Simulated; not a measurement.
# F6CrCuCs2, r2SCAN: a self-consistent calculation at fixed positions

Program: an electronic-structure code (development build), plane waves with its own PAW datasets. The cell is a known structure type with other elements put in, at an estimated volume. It was generated, and needn't be a real material.

## Input

Lengths are in Å, energies in eV and positions fractional. Keys for the starting density, mixing and convergence are left out.

```yaml
crystal:
  lattice:
    - [0.0, 4.33305832, 4.33305832]
    - [4.33305832, 0.0, 4.33305832]
    - [4.33305832, 4.33305832, 0.0]
  atoms:
    - { symbol: F, position: [0.77, 0.23, 0.23] }
    - { symbol: F, position: [0.23, 0.77, 0.23] }
    - { symbol: F, position: [0.23, 0.77, 0.77] }
    - { symbol: F, position: [0.77, 0.23, 0.77] }
    - { symbol: F, position: [0.23, 0.23, 0.77] }
    - { symbol: F, position: [0.77, 0.77, 0.23] }
    - { symbol: Cr, position: [0.5, 0.5, 0.5] }
    - { symbol: Cu, position: [0.0, 0.0, 0.0] }
    - { symbol: Cs, position: [0.25, 0.25, 0.25] }
    - { symbol: Cs, position: [0.75, 0.75, 0.75] }
kpoints:
  mp_grid: { grid: [4, 4, 4], shift: [0.0, 0.0, 0.0] }
magnetization:
  spin_polarized: false
scf:
  occupations: { method: fermi_dirac }
  lower_state_search: "off"
hamiltonian:
  pseudopotentials: { kind: paw }
  xc: r2scan
basis:
  ecutwfc: 500
```

## Result

- Free energy: -26247.9186 eV per cell, -2624.7919 eV per atom (its zero depends on the PAW datasets)
- Energy extrapolated to zero smearing: -26247.6451 eV per cell
- Valence electrons: 93
- k-points at the start of the run: 8
- Spin: not polarised

Electrons near each atom are the smooth valence density's integral over a sphere (radii in Å: F 0.96, Cr 1.40, Cu 1.40, Cs 1.40). The spheres may overlap, only waves up to 11 Å⁻¹ are summed, and the values aren't ionic charges.

| Atom | Electrons |
|---|---|
| F 1 | 6.72 |
| F 2 | 6.72 |
| F 3 | 6.72 |
| F 4 | 6.72 |
| F 5 | 6.72 |
| F 6 | 6.72 |
| Cr 7 | 12.49 |
| Cu 8 | 18.91 |
| Cs 9 | 6.73 |
| Cs 10 | 6.73 |

Long-wave Fourier components of the smooth valence density, as its integral over the cell times exp(-iG·r), in electrons:

| h k l | d, Å | Re | Im |
|---|---|---|---|
| 0 0 1 | 5.003 | 10.2 | 0.00 |
| 0 1 0 | 5.003 | 10.2 | 0.00 |
| 1 0 0 | 5.003 | 10.2 | 0.00 |
| 1 1 1 | 5.003 | 10.2 | 0.00 |
| 0 1 1 | 4.333 | 30.1 | 0.00 |
| 1 0 1 | 4.333 | 30.1 | 0.00 |
| 1 1 0 | 4.333 | 30.1 | 0.00 |
| 0 1 -1 | 3.064 | 19.7 | 0.00 |
| 1 0 -1 | 3.064 | 19.7 | 0.00 |
| 1 1 2 | 3.064 | 19.7 | 0.00 |
| 1 2 1 | 3.064 | 19.7 | 0.00 |
| 1 -1 0 | 3.064 | 19.7 | 0.00 |
| 2 1 1 | 3.064 | 19.7 | 0.00 |
| 0 1 2 | 2.613 | 3.89 | 0.00 |

A later search on this cell and these settings reached a state 3.3 meV per atom lower, so the state above isn't the ground state.
